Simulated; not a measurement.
# Ga2, a composed functional: a self-consistent calculation at fixed positions

Program: an electronic-structure code (development build), plane waves with its own PAW datasets. The system is an isolated atom, molecule or cluster in a periodic box.

## Input

Lengths are in Å, energies in eV and positions fractional. Keys for the starting density, mixing and convergence are left out.

```yaml
crystal:
  lattice:
    - [11.979104, 0.0, 0.0]
    - [0.0, 11.042631, 0.0]
    - [0.0, 0.0, 10.006605]
  atoms:
    - { symbol: Ga, position: [0.799062, 0.554032, 0.384084] }
    - { symbol: Ga, position: [0.967619, 0.652903, 0.486942] }
kpoints:
  mp_grid: { grid: [1, 1, 1], shift: [0.0, 0.0, 0.0] }
magnetization:
  spin_polarized: false
scf:
  occupations: { method: fermi_dirac }
  lower_state_search: "off"
hamiltonian:
  pseudopotentials: { kind: paw }
  xc: { exchange: { b88: 0.28, pbe: 0.72 }, correlation: lyp }
basis:
  ecutwfc: 420
```

## Result

- Free energy: -7569.0158 eV per cell, -3784.5079 eV per atom (its zero depends on the PAW datasets)
- Energy extrapolated to zero smearing: -7568.8253 eV per cell
- Valence electrons: 26
- k-points at the start of the run: 1
- Spin: not polarised

Electrons near each atom are the smooth valence density's integral over a sphere (radii in Å: Ga 1.40). The spheres may overlap, only waves up to 11 Å⁻¹ are summed, and the values aren't ionic charges.

| Atom | Electrons |
|---|---|
| Ga 1 | 11.63 |
| Ga 2 | 11.63 |

Long-wave Fourier components of the smooth valence density, as its integral over the cell times exp(-iG·r), in electrons:

| h k l | d, Å | Re | Im |
|---|---|---|---|
| 1 0 0 | 11.979 | 16.1 | 14.5 |
| 0 1 0 | 11.043 | -19.0 | 14.4 |
| 0 0 1 | 10.007 | -21.7 | -9.28 |
| 1 1 0 | 8.119 | -16.2 | -1.34 |
| 1 -1 0 | 8.119 | -4.42 | -23.3 |
| 1 0 1 | 7.680 | -6.66 | -14.4 |
| 1 0 -1 | 7.680 | -22.4 | -7.60 |
| 0 1 1 | 7.415 | 18.8 | -4.69 |
| 0 1 -1 | 7.415 | 11.8 | -20.9 |
| 1 1 1 | 6.305 | 8.20 | 4.35 |
| 1 1 -1 | 6.305 | 19.2 | -6.43 |
| 1 -1 1 | 6.305 | -4.31 | 19.5 |
| 1 -1 -1 | 6.305 | 13.0 | 19.3 |
| 2 0 0 | 5.990 | 1.18 | 11.3 |

This state isn't known to be the ground state.
